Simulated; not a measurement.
# NdW2, LDA: a self-consistent calculation at fixed positions

Program: an electronic-structure code (development build), plane waves with its own PAW datasets. The cell is a known structure type with other elements put in, at an estimated volume. It was generated, and needn't be a real material.

## Input

Lengths are in Å, energies in eV and positions fractional. Keys for the starting density, mixing and convergence are left out.

```yaml
crystal:
  lattice:
    - [2.30455096, 3.99159458, 0.0]
    - [-2.30455096, 3.99159458, 0.0]
    - [0.0, 0.0, 3.80470266]
  atoms:
    - { symbol: Nd, position: [0.0, 0.0, 0.0] }
    - { symbol: W, position: [0.3333, 0.3334, 0.5] }
    - { symbol: W, position: [0.6666, 0.6667, 0.5] }
kpoints:
  mp_grid: { grid: [5, 5, 5], shift: [0.0, 0.0, 0.5] }
magnetization:
  spin_polarized: false
scf:
  occupations: { method: fermi_dirac }
  lower_state_search: "off"
hamiltonian:
  pseudopotentials: { kind: paw }
  xc: lda
basis:
  ecutwfc: 420
```

## Result

- Free energy: -27399.5499 eV per cell, -9133.1833 eV per atom (its zero depends on the PAW datasets)
- Energy extrapolated to zero smearing: -27399.2566 eV per cell
- Valence electrons: 42
- k-points at the start of the run: 27
- Spin: not polarised

Electrons near each atom are the smooth valence density's integral over a sphere (radii in Å: Nd 1.40, W 1.40). The spheres may overlap, only waves up to 11 Å⁻¹ are summed, and the values aren't ionic charges.

| Atom | Electrons |
|---|---|
| Nd 1 | 11.57 |
| W 2 | 12.41 |
| W 3 | 12.41 |

Long-wave Fourier components of the smooth valence density, as its integral over the cell times exp(-iG·r), in electrons:

| h k l | d, Å | Re | Im |
|---|---|---|---|
| 0 1 0 | 3.992 | -0.74 | 0.00 |
| 1 0 0 | 3.992 | -0.74 | 0.00 |
| 1 1 0 | 3.992 | -0.73 | 0.00 |
| 0 0 1 | 3.805 | -9.99 | 0.00 |
| 0 1 1 | 2.754 | 12.4 | 0.00 |
| 0 1 -1 | 2.754 | 12.4 | 0.00 |
| 1 0 1 | 2.754 | 12.4 | 0.00 |
| 1 0 -1 | 2.754 | 12.4 | 0.00 |
| 1 1 1 | 2.754 | 12.4 | 0.00 |
| 1 1 -1 | 2.754 | 12.4 | 0.00 |
| 1 -1 0 | 2.305 | 14.3 | 0.01 |
| 1 2 0 | 2.304 | 14.3 | 0.00 |
| 2 1 0 | 2.304 | 14.3 | 0.00 |
| 0 2 0 | 1.996 | -0.50 | 0.00 |

This state isn't known to be the ground state.
